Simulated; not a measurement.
# Eu2Ir2O5Rh, PBE: a self-consistent calculation at fixed positions

Program: an electronic-structure code (development build), plane waves with its own PAW datasets. The cell is a crystal's, with a point defect. It was generated, and needn't be a real material.

## Input

Lengths are in Å, energies in eV and positions fractional. Keys for the starting density, mixing and convergence are left out.

```yaml
crystal:
  lattice:
    - [3.404902, -0.003378, -0.067901]
    - [1.707773, -5.234294, -0.011885]
    - [0.158022, 0.032595, -7.81057]
  atoms:
    - { symbol: Eu, position: [0.254511, 0.507972, 0.745353] }
    - { symbol: Eu, position: [0.749412, 0.490138, 0.262616] }
    - { symbol: Ir, position: [0.038164, 0.054005, 0.012196] }
    - { symbol: Ir, position: [0.977042, 0.025693, 0.497401] }
    - { symbol: O, position: [0.962574, 0.148175, 0.76567] }
    - { symbol: O, position: [0.130733, 0.854744, 0.237585] }
    - { symbol: O, position: [0.63598, 0.704447, 0.941295] }
    - { symbol: O, position: [0.444702, 0.233142, 0.415745] }
    - { symbol: O, position: [0.320096, 0.246214, 0.052967] }
    - { symbol: Rh, position: [0.604515, 0.771172, 0.548975] }
kpoints:
  mp_grid: { grid: [6, 4, 3], shift: [0.0, 0.5, 0.5] }
magnetization:
  spin_polarized: false
scf:
  occupations: { method: gaussian, width: 0.1543 }
  lower_state_search: "off"
hamiltonian:
  pseudopotentials: { kind: paw }
  xc: pbe
total_charge: 1
basis:
  ecutwfc: 420
```

## Result

- Free energy: -50640.1676 eV per cell, -5064.0168 eV per atom (its zero depends on the PAW datasets)
- Energy extrapolated to zero smearing: -50639.8176 eV per cell
- Valence electrons: 114
- k-points at the start of the run: 36
- Spin: not polarised

Electrons near each atom are the smooth valence density's integral over a sphere (radii in Å: Eu 1.40, Ir 1.40, O 0.95, Rh 1.40). The spheres may overlap, only waves up to 11 Å⁻¹ are summed, and the values aren't ionic charges.

| Atom | Electrons |
|---|---|
| Eu 1 | 14.74 |
| Eu 2 | 14.75 |
| Ir 3 | 16.47 |
| Ir 4 | 16.47 |
| O 5 | 5.60 |
| O 6 | 5.55 |
| O 7 | 5.46 |
| O 8 | 5.64 |
| O 9 | 5.83 |
| Rh 10 | 17.00 |

Long-wave Fourier components of the smooth valence density, as its integral over the cell times exp(-iG·r), in electrons:

| h k l | d, Å | Re | Im |
|---|---|---|---|
| 0 0 1 | 7.806 | -9.91 | 0.67 |
| 0 1 0 | 5.232 | 7.41 | 1.77 |
| 0 1 -1 | 4.363 | 1.47 | -9.14 |
| 0 1 1 | 4.329 | -5.90 | -12.2 |
| 0 0 2 | 3.903 | 11.3 | -2.73 |
| 1 1 0 | 3.238 | 12.1 | -14.5 |
| 1 0 0 | 3.234 | 9.39 | 1.59 |
| 0 1 -2 | 3.141 | 29.0 | 5.12 |
| 0 1 2 | 3.116 | 39.6 | -1.78 |
| 1 0 1 | 3.032 | 17.2 | -10.8 |
| 1 1 1 | 3.030 | -8.24 | -5.62 |
| 1 1 -1 | 2.954 | 11.7 | -0.51 |
| 1 0 -1 | 2.946 | -1.84 | -9.02 |
| 0 2 0 | 2.616 | 8.57 | -8.42 |

This state isn't known to be the ground state.
